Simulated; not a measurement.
# InCoTe3, a composed functional: a self-consistent calculation at fixed positions

Program: an electronic-structure code (development build), plane waves with its own PAW datasets. The cell is a known structure type with other elements put in, at an estimated volume. It was generated, and needn't be a real material.

## Input

Lengths are in Å, energies in eV and positions fractional. Keys for the starting density, mixing and convergence are left out.

```yaml
crystal:
  lattice:
    - [3.521783, 6.099906, 0.0]
    - [-3.521783, 6.099906, 0.0]
    - [0.0, 0.0, 7.102587]
  atoms:
    - { symbol: In, position: [0.3333, 0.3334, 0.4999] }
    - { symbol: Co, position: [0.0, 0.0, 0.3382] }
    - { symbol: Te, position: [0.0, 0.6601, 0.23403] }
    - { symbol: Te, position: [0.3399, 0.0, 0.23403] }
    - { symbol: Te, position: [0.6601, 0.3399, 0.23403] }
kpoints:
  mp_grid: { grid: [3, 3, 3], shift: [0.0, 0.0, 0.0] }
magnetization:
  spin_polarized: false
scf:
  occupations: { method: cold, width: 0.2038 }
  lower_state_search: "off"
hamiltonian:
  pseudopotentials: { kind: paw }
  xc: { exchange: r2scan, correlation: pbe }
basis:
  ecutwfc: 500
```

## Result

- Free energy: -31721.9825 eV per cell, -6344.3965 eV per atom (its zero depends on the PAW datasets)
- Energy extrapolated to zero smearing: -31722.0084 eV per cell
- Valence electrons: 78
- k-points at the start of the run: 14
- Spin: not polarised

Electrons near each atom are the smooth valence density's integral over a sphere (radii in Å: In 1.40, Co 1.39, Te 1.40). The spheres may overlap, only waves up to 11 Å⁻¹ are summed, and the values aren't ionic charges.

| Atom | Electrons |
|---|---|
| In 1 | 11.24 |
| Co 2 | 16.38 |
| Te 3 | 14.00 |
| Te 4 | 14.00 |
| Te 5 | 14.00 |

Long-wave Fourier components of the smooth valence density, as its integral over the cell times exp(-iG·r), in electrons:

| h k l | d, Å | Re | Im |
|---|---|---|---|
| 0 0 1 | 7.103 | -15.5 | -56.4 |
| 0 1 0 | 6.100 | 9.11 | -9.48 |
| 1 0 0 | 6.100 | 9.11 | -9.48 |
| 1 1 0 | 6.100 | 9.11 | 9.48 |
| 0 1 1 | 4.628 | -2.85 | -3.14 |
| 0 1 -1 | 4.628 | -2.73 | 20.2 |
| 1 0 1 | 4.628 | -2.86 | -3.14 |
| 1 0 -1 | 4.628 | -2.74 | 20.2 |
| 1 1 1 | 4.628 | -2.74 | -20.2 |
| 1 1 -1 | 4.628 | -2.86 | 3.14 |
| 0 0 2 | 3.551 | -28.8 | 5.88 |
| 1 -1 0 | 3.522 | 6.08 | -27.6 |
| 1 2 0 | 3.522 | 6.08 | -27.6 |
| 2 1 0 | 3.522 | 6.08 | 27.6 |

This state isn't known to be the ground state.
